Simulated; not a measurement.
# Pd5I2V, r2SCAN: a self-consistent calculation at fixed positions

Program: an electronic-structure code (development build), plane waves with its own PAW datasets. The cell is a known structure type with other elements put in, at an estimated volume. It was generated, and needn't be a real material.

## Input

Lengths are in Å, energies in eV and positions fractional. Keys for the starting density, mixing and convergence are left out.

```yaml
crystal:
  lattice:
    - [0.0, 4.04751, 0.0]
    - [4.04751, 0.0, 0.0]
    - [2.023755, 2.023755, -9.768662]
  atoms:
    - { symbol: Pd, position: [0.0, 0.0, 0.0] }
    - { symbol: I, position: [0.18277, 0.18277, 0.63446] }
    - { symbol: I, position: [0.81723, 0.81723, 0.36554] }
    - { symbol: Pd, position: [0.58894, 0.08894, 0.82212] }
    - { symbol: Pd, position: [0.08894, 0.58894, 0.82212] }
    - { symbol: Pd, position: [0.41106, 0.91106, 0.17788] }
    - { symbol: Pd, position: [0.91106, 0.41106, 0.17788] }
    - { symbol: V, position: [0.5, 0.5, 0.0] }
kpoints:
  mp_grid: { grid: [5, 5, 2], shift: [0.5, 0.5, 0.0] }
magnetization:
  spin_polarized: false
scf:
  occupations: { method: fermi_dirac }
  lower_state_search: "off"
hamiltonian:
  pseudopotentials: { kind: paw }
  xc: r2scan
basis:
  ecutwfc: 500
```

## Result

- Free energy: -52903.2871 eV per cell, -6612.9109 eV per atom (its zero depends on the PAW datasets)
- Energy extrapolated to zero smearing: -52903.1574 eV per cell
- Valence electrons: 137
- k-points at the start of the run: 18
- Spin: not polarised

Electrons near each atom are the smooth valence density's integral over a sphere (radii in Å: Pd 1.40, I 1.40, V 1.40). The spheres may overlap, only waves up to 11 Å⁻¹ are summed, and the values aren't ionic charges.

| Atom | Electrons |
|---|---|
| Pd 1 | 17.54 |
| I 2 | 15.16 |
| I 3 | 15.16 |
| Pd 4 | 17.44 |
| Pd 5 | 17.44 |
| Pd 6 | 17.44 |
| Pd 7 | 17.44 |
| V 8 | 12.08 |

Long-wave Fourier components of the smooth valence density, as its integral over the cell times exp(-iG·r), in electrons:

| h k l | d, Å | Re | Im |
|---|---|---|---|
| 0 0 1 | 9.769 | 38.4 | 0.00 |
| 0 0 2 | 4.884 | -14.6 | 0.00 |
| 0 1 0 | 3.963 | 14.2 | 0.00 |
| 0 1 1 | 3.963 | 14.2 | 0.00 |
| 1 0 0 | 3.963 | 14.2 | 0.00 |
| 1 0 1 | 3.963 | 14.2 | 0.00 |
| 0 1 2 | 3.438 | -17.6 | 0.00 |
| 0 1 -1 | 3.438 | -17.6 | 0.00 |
| 1 0 2 | 3.438 | -17.6 | 0.00 |
| 1 0 -1 | 3.438 | -17.6 | 0.00 |
| 0 0 3 | 3.256 | -9.61 | 0.00 |
| 1 1 1 | 2.862 | -6.43 | 0.00 |
| 1 -1 0 | 2.862 | -6.43 | 0.00 |
| 0 1 3 | 2.811 | 19.5 | 0.00 |

This state isn't known to be the ground state.
